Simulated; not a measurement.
# YIr2Si2, LDA +U with spin-orbit coupling: a self-consistent calculation at fixed positions

Program: an electronic-structure code (development build), plane waves with its own PAW datasets. The cell is strained, with displaced atoms. It was generated, and needn't be a real material.

## Input

Lengths are in Å, energies in eV and positions fractional. Keys for the starting density, mixing and convergence are left out.

```yaml
crystal:
  lattice:
    - [0.025653, 4.102648, -0.02873]
    - [4.095903, 0.025653, -0.002693]
    - [2.064071, 2.099282, -5.019543]
  atoms:
    - { symbol: "Y", position: [0.984826, 0.003148, 0.010237] }
    - { symbol: Ir, position: [0.740923, 0.240851, 0.499788] }
    - { symbol: Ir, position: [0.256697, 0.745918, 0.503847] }
    - { symbol: Si, position: [0.366282, 0.374366, 0.255441] }
    - { symbol: Si, position: [0.640114, 0.6288, 0.743801] }
kpoints:
  mp_grid: { grid: [5, 5, 4], shift: [0.0, 0.0, 0.0] }
magnetization:
  noncollinear: true
  spin_orbit: true
scf:
  occupations: { method: fermi_dirac }
hamiltonian:
  pseudopotentials: { kind: paw_fr }
  xc: lda
  hubbard:
    projectors: all-electron-ortho-atomic
    sites: [{ species: Ir, l: d, u_eff: 3.77 }]
basis:
  ecutwfc: 420
```

## Result

- Free energy: -28351.4222 eV per cell, -5670.2844 eV per atom (its zero depends on the PAW datasets)
- Energy extrapolated to zero smearing: -28351.3910 eV per cell
- Valence electrons: 53
- k-points at the start of the run: 51
- Spin: spinor wavefunctions, with every site's spin moment under 0.01 μB

Electrons near each atom are the smooth valence density's integral over a sphere (radii in Å: Y 1.40, Ir 1.40, Si 1.40). The spheres may overlap, only waves up to 11 Å⁻¹ are summed, and the values aren't ionic charges.

| Atom | Electrons |
|---|---|
| Y 1 | 8.83 |
| Ir 2 | 16.37 |
| Ir 3 | 16.37 |
| Si 4 | 3.97 |
| Si 5 | 4.00 |

Eigenvalues of the Hubbard occupation matrices (spin and orbital together):

- Ir 2 5d: 0.69 0.69 0.81 0.81 0.84 0.84 0.88 0.88 0.89 0.89
- Ir 3 5d: 0.69 0.69 0.81 0.81 0.84 0.84 0.88 0.88 0.89 0.89

Long-wave Fourier components of the smooth valence density, as its integral over the cell times exp(-iG·r), in electrons:

| h k l | d, Å | Re | Im |
|---|---|---|---|
| 0 0 1 | 5.003 | -20.0 | -0.20 |
| 1 0 1 | 3.814 | 5.50 | 0.26 |
| 0 1 1 | 3.792 | 3.41 | -0.56 |
| 0 1 0 | 3.789 | 4.49 | -0.10 |
| 1 0 0 | 3.777 | 3.04 | 0.67 |
| 1 1 1 | 2.917 | -12.5 | -0.75 |
| 1 -1 0 | 2.880 | -12.5 | 1.22 |
| 1 0 2 | 2.606 | 4.00 | -0.14 |
| 0 1 2 | 2.588 | 5.91 | -0.64 |
| 0 1 -1 | 2.585 | 5.18 | 0.17 |
| 1 0 -1 | 2.570 | 5.78 | 0.67 |
| 1 1 2 | 2.532 | 20.6 | 0.22 |
| 1 1 0 | 2.508 | 20.2 | 1.12 |
| 1 -1 1 | 2.506 | 20.3 | -0.54 |

This state isn't known to be the ground state.
